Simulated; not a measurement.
# Cu5Se7Sn2S, PBE: a self-consistent calculation at fixed positions

Program: an electronic-structure code (development build), plane waves with its own PAW datasets. The cell is a crystal's, with a point defect. It was generated, and needn't be a real material.

## Input

Lengths are in Å, energies in eV and positions fractional. Keys for the starting density, mixing and convergence are left out.

```yaml
crystal:
  lattice:
    - [0.006313, 5.814529, 0.003568]
    - [6.469122, -2.900214, 0.010647]
    - [1.274296, -0.004163, -9.055271]
  atoms:
    - { symbol: Cu, position: [0.258447, 0.972151, 0.502241] }
    - { symbol: Cu, position: [0.393675, 0.297815, 0.090906] }
    - { symbol: Cu, position: [0.132769, 0.696575, 0.915965] }
    - { symbol: Cu, position: [0.977348, 0.447444, 0.368003] }
    - { symbol: Cu, position: [0.568706, 0.58259, 0.656591] }
    - { symbol: Se, position: [0.361816, 0.707303, 0.448253] }
    - { symbol: Se, position: [0.692488, 0.295808, 0.56085] }
    - { symbol: Se, position: [0.45045, 0.972029, 0.009759] }
    - { symbol: Se, position: [0.11651, 0.189619, 0.297515] }
    - { symbol: Se, position: [0.941441, 0.890692, 0.706811] }
    - { symbol: Se, position: [0.78796, 0.563637, 0.13005] }
    - { symbol: Se, position: [0.287098, 0.455133, 0.852727] }
    - { symbol: Sn, position: [0.744526, 0.87498, 0.253637] }
    - { symbol: Sn, position: [0.884069, 0.171402, 0.798859] }
    - { symbol: S, position: [0.739459, 0.015063, 0.456959] }
kpoints:
  mp_grid: { grid: [4, 3, 2], shift: [0.5, 0.5, 0.5] }
magnetization:
  spin_polarized: false
scf:
  occupations: { method: fermi_dirac }
  lower_state_search: "off"
hamiltonian:
  pseudopotentials: { kind: paw }
  xc: pbe
basis:
  ecutwfc: 420
```

## Result

- Free energy: -84357.5490 eV per cell, -5623.8366 eV per atom (its zero depends on the PAW datasets)
- Energy extrapolated to zero smearing: -84357.4612 eV per cell
- Valence electrons: 241
- k-points at the start of the run: 12
- Spin: not polarised

Electrons near each atom are the smooth valence density's integral over a sphere (radii in Å: Cu 1.40, Se 1.40, Sn 1.40, S 1.32). The spheres may overlap, only waves up to 11 Å⁻¹ are summed, and the values aren't ionic charges.

| Atom | Electrons |
|---|---|
| Cu 1 | 18.49 |
| Cu 2 | 18.52 |
| Cu 3 | 18.48 |
| Cu 4 | 18.63 |
| Cu 5 | 18.54 |
| Se 6 | 15.22 |
| Se 7 | 15.13 |
| Se 8 | 14.91 |
| Se 9 | 15.27 |
| Se 10 | 15.17 |
| Se 11 | 15.00 |
| Se 12 | 15.21 |
| Sn 13 | 12.46 |
| Sn 14 | 12.33 |
| S 15 | 5.65 |

Long-wave Fourier components of the smooth valence density, as its integral over the cell times exp(-iG·r), in electrons:

| h k l | d, Å | Re | Im |
|---|---|---|---|
| 0 0 1 | 9.058 | -13.5 | 0.32 |
| 0 1 0 | 6.411 | -11.1 | 3.40 |
| 0 1 1 | 5.609 | -25.8 | -3.08 |
| 1 0 0 | 5.300 | 2.49 | -13.8 |
| 1 -1 0 | 5.291 | 1.07 | -3.50 |
| 0 1 -1 | 4.923 | 5.52 | -0.24 |
| 1 0 1 | 4.690 | -6.30 | -18.5 |
| 1 -1 -1 | 4.688 | 10.3 | -13.8 |
| 0 0 2 | 4.529 | 14.6 | 6.12 |
| 1 0 -1 | 4.467 | -6.97 | -9.21 |
| 1 -1 1 | 4.458 | 1.67 | -3.43 |
| 0 1 2 | 3.965 | 3.07 | 6.28 |
| 1 -1 -2 | 3.543 | -9.40 | 10.9 |
| 1 0 2 | 3.542 | 2.37 | 9.04 |

This state isn't known to be the ground state.
